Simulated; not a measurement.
# K3Tm3S6, a composed functional: a self-consistent calculation at fixed positions

Program: an electronic-structure code (development build), plane waves with its own PAW datasets. The cell is a slab in vacuum. It was generated, and needn't be a real material.

## Input

Lengths are in Å, energies in eV and positions fractional. Keys for the starting density, mixing and convergence are left out.

```yaml
crystal:
  lattice:
    - [7.742145, 0.0, 0.0]
    - [-1.182088, -4.010091, 0.0]
    - [0.0, 0.0, 19.394627]
  atoms:
    - { symbol: K, position: [0.986618, 0.015538, 0.025212] }
    - { symbol: K, position: [0.921409, 0.528318, 0.195565] }
    - { symbol: K, position: [0.845632, 0.989351, 0.36639] }
    - { symbol: Tm, position: [0.444015, 0.782906, 0.105037] }
    - { symbol: Tm, position: [0.372863, 0.259251, 0.285896] }
    - { symbol: Tm, position: [0.303784, 0.670906, 0.454044] }
    - { symbol: S, position: [0.675705, 0.408865, 0.063182] }
    - { symbol: S, position: [0.606825, 0.85493, 0.235927] }
    - { symbol: S, position: [0.532003, 0.304435, 0.407933] }
    - { symbol: S, position: [0.225409, 0.156631, 0.15205] }
    - { symbol: S, position: [0.17915, 0.651219, 0.325272] }
    - { symbol: S, position: [0.096655, 0.09609, 0.502903] }
kpoints:
  mp_grid: { grid: [3, 5, 1], shift: [0.0, 0.5, 0.0] }
magnetization:
  spin_polarized: false
scf:
  occupations: { method: fermi_dirac }
  lower_state_search: "off"
hamiltonian:
  pseudopotentials: { kind: paw }
  xc: { exchange: { pbe: 0.23, slater: 0.77 }, correlation: lda }
basis:
  ecutwfc: 420
```

## Result

- Free energy: -48093.8955 eV per cell, -4007.8246 eV per atom (its zero depends on the PAW datasets)
- Energy extrapolated to zero smearing: -48093.2268 eV per cell
- Valence electrons: 132
- k-points at the start of the run: 8
- Spin: not polarised

Electrons near each atom are the smooth valence density's integral over a sphere (radii in Å: K 1.40, Tm 1.40, S 1.32). The spheres may overlap, only waves up to 11 Å⁻¹ are summed, and the values aren't ionic charges.

| Atom | Electrons |
|---|---|
| K 1 | 7.84 |
| K 2 | 7.87 |
| K 3 | 7.85 |
| Tm 4 | 20.77 |
| Tm 5 | 20.86 |
| Tm 6 | 20.79 |
| S 7 | 5.23 |
| S 8 | 5.26 |
| S 9 | 5.27 |
| S 10 | 5.32 |
| S 11 | 5.39 |
| S 12 | 5.14 |

Long-wave Fourier components of the smooth valence density, as its integral over the cell times exp(-iG·r), in electrons:

| h k l | d, Å | Re | Im |
|---|---|---|---|
| 0 0 1 | 19.395 | -7.41 | -80.2 |
| 0 0 2 | 9.697 | 5.65 | -0.33 |
| 1 0 0 | 7.426 | -26.7 | -35.2 |
| 1 0 1 | 6.935 | -21.1 | 42.9 |
| 1 0 -1 | 6.935 | 17.1 | -2.28 |
| 0 0 3 | 6.465 | -5.89 | -28.0 |
| 1 0 2 | 5.896 | 14.8 | -0.45 |
| 1 0 -2 | 5.896 | -1.33 | -10.1 |
| 1 0 3 | 4.876 | -2.07 | 23.8 |
| 1 0 -3 | 4.876 | 9.70 | 0.13 |
| 0 0 4 | 4.849 | 3.47 | -6.99 |
| 1 0 4 | 4.060 | 11.3 | 0.27 |
| 1 0 -4 | 4.060 | 7.31 | -19.5 |
| 1 -1 0 | 4.038 | 1.02 | 13.9 |

This state isn't known to be the ground state.
